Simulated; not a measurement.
# Hf2Si2N2, PBE: a self-consistent calculation at fixed positions

Program: an electronic-structure code (development build), plane waves with its own PAW datasets. The cell is a known structure type with other elements put in, at an estimated volume. It was generated, and needn't be a real material.

## Input

Lengths are in Å, energies in eV and positions fractional. Keys for the starting density, mixing and convergence are left out.

```yaml
crystal:
  lattice:
    - [3.140649, 0.0, 0.0]
    - [0.0, 3.140649, 0.0]
    - [0.0, 0.0, 8.32657]
  atoms:
    - { symbol: Hf, position: [0.0, 0.5, 0.217] }
    - { symbol: Hf, position: [0.5, 0.0, 0.783] }
    - { symbol: Si, position: [0.0, 0.0, 0.0] }
    - { symbol: Si, position: [0.5, 0.5, 0.0] }
    - { symbol: "N", position: [0.0, 0.5, 0.645] }
    - { symbol: "N", position: [0.5, 0.0, 0.355] }
kpoints:
  mp_grid: { grid: [6, 6, 2], shift: [0.0, 0.0, 0.5] }
magnetization:
  spin_polarized: false
scf:
  occupations: { method: fermi_dirac }
  lower_state_search: "off"
hamiltonian:
  pseudopotentials: { kind: paw }
  xc: pbe
basis:
  ecutwfc: 420
```

## Result

- Free energy: -33476.9140 eV per cell, -5579.4857 eV per atom (its zero depends on the PAW datasets)
- Energy extrapolated to zero smearing: -33476.8340 eV per cell
- Valence electrons: 70
- k-points at the start of the run: 10
- Spin: not polarised

Electrons near each atom are the smooth valence density's integral over a sphere (radii in Å: Hf 1.40, Si 1.40, N 1.02). The spheres may overlap, only waves up to 11 Å⁻¹ are summed, and the values aren't ionic charges.

| Atom | Electrons |
|---|---|
| Hf 1 | 24.53 |
| Hf 2 | 24.53 |
| Si 3 | 5.06 |
| Si 4 | 5.06 |
| N 5 | 4.45 |
| N 6 | 4.45 |

Long-wave Fourier components of the smooth valence density, as its integral over the cell times exp(-iG·r), in electrons:

| h k l | d, Å | Re | Im |
|---|---|---|---|
| 0 0 1 | 8.327 | 11.0 | 0.00 |
| 0 0 2 | 4.163 | -35.5 | 0.00 |
| 0 1 1 | 2.939 | 0.00 | 28.4 |
| 0 1 -1 | 2.939 | 0.00 | -28.4 |
| 1 0 1 | 2.939 | 0.00 | -28.4 |
| 1 0 -1 | 2.939 | 0.00 | 28.4 |
| 0 0 3 | 2.776 | -12.1 | 0.00 |
| 0 1 2 | 2.507 | 0.00 | 17.9 |
| 0 1 -2 | 2.507 | 0.00 | -17.9 |
| 1 0 2 | 2.507 | 0.00 | -17.9 |
| 1 0 -2 | 2.507 | 0.00 | 17.9 |
| 1 1 0 | 2.221 | -31.1 | 0.00 |
| 1 -1 0 | 2.221 | -31.1 | 0.00 |
| 1 1 1 | 2.146 | -2.34 | 0.00 |

This state isn't known to be the ground state.
